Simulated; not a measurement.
# Mo2Al2B2, PBEsol with spin-orbit coupling: a self-consistent calculation at fixed positions

Program: an electronic-structure code (development build), plane waves with its own PAW datasets. The cell is strained, with displaced atoms. It was generated, and needn't be a real material.

## Input

Lengths are in Å, energies in eV and positions fractional. Keys for the starting density, mixing and convergence are left out.

```yaml
crystal:
  lattice:
    - [3.302221, -0.071976, -0.058336]
    - [1.807803, -6.980853, -0.086617]
    - [0.056339, -0.025485, -3.177897]
  atoms:
    - { symbol: Mo, position: [0.056305, 0.809585, 0.761241], spin: 2, spin_axis: [0.95102, 0.18927, -0.24441] }
    - { symbol: Mo, position: [0.898119, 0.17103, 0.2886], spin: 2, spin_axis: [0.95102, 0.18927, -0.24441] }
    - { symbol: Al, position: [0.240561, 0.393669, 0.744198] }
    - { symbol: Al, position: [0.693372, 0.610576, 0.268188] }
    - { symbol: B, position: [0.496922, 0.096094, 0.747032] }
    - { symbol: B, position: [0.514512, 0.945828, 0.322178] }
kpoints:
  mp_grid: { grid: [6, 3, 6], shift: [0.0, 0.0, 0.0] }
magnetization:
  noncollinear: true
  spin_orbit: true
scf:
  occupations: { method: fermi_dirac, width: 0.0116 }
hamiltonian:
  pseudopotentials: { kind: paw_fr }
  xc: pbesol
basis:
  ecutwfc: 420
```

## Result

- Free energy: -11153.2351 eV per cell, -1858.8725 eV per atom (its zero depends on the PAW datasets)
- Energy extrapolated to zero smearing: -11153.2349 eV per cell
- Valence electrons: 40
- k-points at the start of the run: 108
- Spin: spinor wavefunctions, with every site's spin moment under 0.01 μB

Electrons near each atom are the smooth valence density's integral over a sphere (radii in Å: Mo 1.40, Al 1.40, B 1.15). The spheres may overlap, only waves up to 11 Å⁻¹ are summed, and the values aren't ionic charges.

| Atom | Electrons |
|---|---|
| Mo 1 | 12.85 |
| Mo 2 | 13.05 |
| Al 3 | 2.53 |
| Al 4 | 2.50 |
| B 5 | 3.27 |
| B 6 | 3.15 |

Long-wave Fourier components of the smooth valence density, as the integral over the cell of the density times exp(-iG·r), in electrons:

| h k l | d, Å | Re | Im |
|---|---|---|---|
| 0 1 0 | 6.939 | 11.5 | 0.10 |
| 0 2 0 | 3.470 | -9.12 | -1.94 |
| 1 1 0 | 3.241 | 9.64 | 3.09 |
| 1 0 0 | 3.178 | 11.1 | 2.18 |
| 0 0 1 | 3.176 | -2.27 | 0.39 |
| 0 1 1 | 2.905 | -12.8 | 1.12 |
| 0 1 -1 | 2.872 | 10.3 | 2.63 |
| 1 2 0 | 2.743 | -3.53 | -0.20 |
| 1 -1 0 | 2.631 | -2.36 | -0.16 |
| 0 2 1 | 2.361 | -7.12 | -0.25 |
| 0 2 -1 | 2.325 | 7.22 | 2.59 |
| 0 3 0 | 2.313 | -10.1 | -2.01 |
| 1 1 1 | 2.313 | -7.69 | -0.31 |
| 1 0 1 | 2.281 | 4.79 | -0.23 |

This state isn't known to be the ground state.
